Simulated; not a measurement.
# O7SrAl2B2, a composed functional: a self-consistent calculation at fixed positions

Program: an electronic-structure code (development build), plane waves with its own PAW datasets. The cell is a slab in vacuum. It was generated, and needn't be a real material.

## Input

Lengths are in Å, energies in eV and positions fractional. Keys for the starting density, mixing and convergence are left out.

```yaml
crystal:
  lattice:
    - [4.898527, 0.0, 0.0]
    - [2.449109, 4.2441, 0.0]
    - [0.0, 0.0, 23.38789674]
  atoms:
    - { symbol: O, position: [0.304809, 0.297121, 0.53460348] }
    - { symbol: O, position: [0.02582, 0.659441, 0.63271917] }
    - { symbol: O, position: [0.20264, 0.032642, 0.63302046] }
    - { symbol: O, position: [0.65875, 0.221322, 0.63203732] }
    - { symbol: O, position: [0.375558, 0.931108, 0.43323227] }
    - { symbol: O, position: [0.936243, 0.578359, 0.43478902] }
    - { symbol: O, position: [0.57454, 0.375327, 0.43332396] }
    - { symbol: Sr, position: [0.953011, 0.986301, 0.36343585] }
    - { symbol: Al, position: [0.293492, 0.297323, 0.60509554] }
    - { symbol: Al, position: [0.291474, 0.308501, 0.46467124] }
    - { symbol: B, position: [0.651463, 0.632178, 0.4348814] }
    - { symbol: B, position: [0.958413, 0.976014, 0.63656416] }
kpoints:
  mp_grid: { grid: [4, 4, 1], shift: [0.0, 0.0, 0.0] }
magnetization:
  spin_polarized: false
scf:
  occupations: { method: fermi_dirac }
  lower_state_search: "off"
hamiltonian:
  pseudopotentials: { kind: paw }
  xc: { exchange: rpw86, correlation: lyp }
efield:
  axis: 3
  dipole_correction: true
basis:
  ecutwfc: 420
```

## Result

- Free energy: -9027.0162 eV per cell, -752.2514 eV per atom (its zero depends on the PAW datasets)
- Energy extrapolated to zero smearing: -9026.9273 eV per cell
- Valence electrons: 64
- k-points at the start of the run: 10
- Spin: not polarised

Electrons near each atom are the smooth valence density's integral over a sphere (radii in Å: O 0.95, Sr 1.40, Al 1.40, B 1.15). The spheres may overlap, only waves up to 11 Å⁻¹ are summed, and the values aren't ionic charges.

| Atom | Electrons |
|---|---|
| O 1 | 5.90 |
| O 2 | 5.83 |
| O 3 | 5.90 |
| O 4 | 5.88 |
| O 5 | 5.90 |
| O 6 | 6.05 |
| O 7 | 5.89 |
| Sr 8 | 7.95 |
| Al 9 | 5.04 |
| Al 10 | 4.79 |
| B 11 | 5.19 |
| B 12 | 5.22 |

Long-wave Fourier components of the smooth valence density, as the integral over the cell of the density times exp(-iG·r), in electrons:

| h k l | d, Å | Re | Im |
|---|---|---|---|
| 0 0 1 | 23.388 | -50.4 | 2.23 |
| 0 0 2 | 11.694 | 18.8 | -0.19 |
| 0 0 3 | 7.796 | 11.3 | -7.38 |
| 0 0 4 | 5.847 | -24.5 | 16.9 |
| 0 0 5 | 4.678 | 19.1 | -21.8 |
| 0 1 0 | 4.244 | 4.13 | -6.05 |
| 1 0 0 | 4.243 | 4.44 | -4.30 |
| 1 1 0 | 4.243 | 1.07 | 6.16 |
| 0 1 1 | 4.176 | 3.06 | 5.86 |
| 0 1 -1 | 4.176 | -4.75 | 5.16 |
| 1 0 1 | 4.175 | 3.36 | 5.31 |
| 1 0 -1 | 4.175 | -5.50 | 3.37 |
| 1 1 1 | 4.175 | -2.11 | -6.18 |
| 1 1 -1 | 4.175 | 5.43 | -2.31 |

This state isn't known to be the ground state.
